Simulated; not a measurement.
# Pd6B2Pr2, PBE: a self-consistent calculation at fixed positions

Program: an electronic-structure code (development build), plane waves with its own PAW datasets. The cell is a crystal's, with a point defect. It was generated, and needn't be a real material.

## Input

Lengths are in Å, energies in eV and positions fractional. Keys for the starting density, mixing and convergence are left out.

```yaml
crystal:
  lattice:
    - [4.33019, 0.003272, -4.308878]
    - [-0.01413, 4.326509, -0.017402]
    - [4.362522, -0.031532, 4.34121]
  atoms:
    - { symbol: Pd, position: [0.996695, 0.515223, 0.49937] }
    - { symbol: B, position: [0.506695, 0.529985, 0.98025] }
    - { symbol: Pd, position: [0.257112, 0.504443, 0.749147] }
    - { symbol: Pd, position: [0.746527, 0.499689, 0.238567] }
    - { symbol: Pd, position: [0.993376, 0.008271, 0.493979] }
    - { symbol: B, position: [0.504966, 0.013044, 0.993486] }
    - { symbol: Pd, position: [0.242018, 0.504999, 0.230589] }
    - { symbol: Pd, position: [0.750822, 0.511563, 0.741178] }
    - { symbol: Pr, position: [0.003299, 0.001227, 0.009489] }
    - { symbol: Pr, position: [0.489322, 0.985648, 0.494976] }
kpoints:
  mp_grid: { grid: [3, 4, 3], shift: [0.5, 0.5, 0.0] }
magnetization:
  spin_polarized: false
scf:
  occupations: { method: fermi_dirac }
  lower_state_search: "off"
hamiltonian:
  pseudopotentials: { kind: paw }
  xc: pbe
basis:
  ecutwfc: 420
```

## Result

- Free energy: -56010.6465 eV per cell, -5601.0646 eV per atom (its zero depends on the PAW datasets)
- Energy extrapolated to zero smearing: -56010.1423 eV per cell
- Valence electrons: 140
- k-points at the start of the run: 18
- Spin: not polarised

Electrons near each atom are the smooth valence density's integral over a sphere (radii in Å: Pd 1.40, B 1.15, Pr 1.40). The spheres may overlap, only waves up to 11 Å⁻¹ are summed, and the values aren't ionic charges.

| Atom | Electrons |
|---|---|
| Pd 1 | 19.24 |
| B 2 | 2.91 |
| Pd 3 | 17.68 |
| Pd 4 | 17.64 |
| Pd 5 | 18.02 |
| B 6 | 2.27 |
| Pd 7 | 17.63 |
| Pd 8 | 17.84 |
| Pr 9 | 10.44 |
| Pr 10 | 10.42 |

Long-wave Fourier components of the smooth valence density, as its integral over the cell times exp(-iG·r), in electrons:

| h k l | d, Å | Re | Im |
|---|---|---|---|
| 0 0 1 | 6.154 | -25.1 | -1.07 |
| 1 0 0 | 6.109 | 27.0 | 0.31 |
| 1 0 1 | 4.346 | -16.2 | -3.99 |
| 0 1 0 | 4.326 | -41.1 | 3.43 |
| 1 0 -1 | 4.325 | -16.3 | 0.38 |
| 0 1 -1 | 3.557 | -0.79 | 0.23 |
| 1 1 0 | 3.532 | 0.14 | -0.62 |
| 1 -1 0 | 3.529 | 0.37 | -0.07 |
| 0 1 1 | 3.522 | -2.72 | -2.34 |
| 0 0 2 | 3.077 | -9.09 | -4.91 |
| 1 -1 1 | 3.076 | 11.2 | 2.65 |
| 1 1 -1 | 3.071 | 11.5 | 1.58 |
| 1 1 1 | 3.056 | 11.2 | 0.42 |
| 2 0 0 | 3.054 | -9.52 | 1.26 |

This state isn't known to be the ground state.
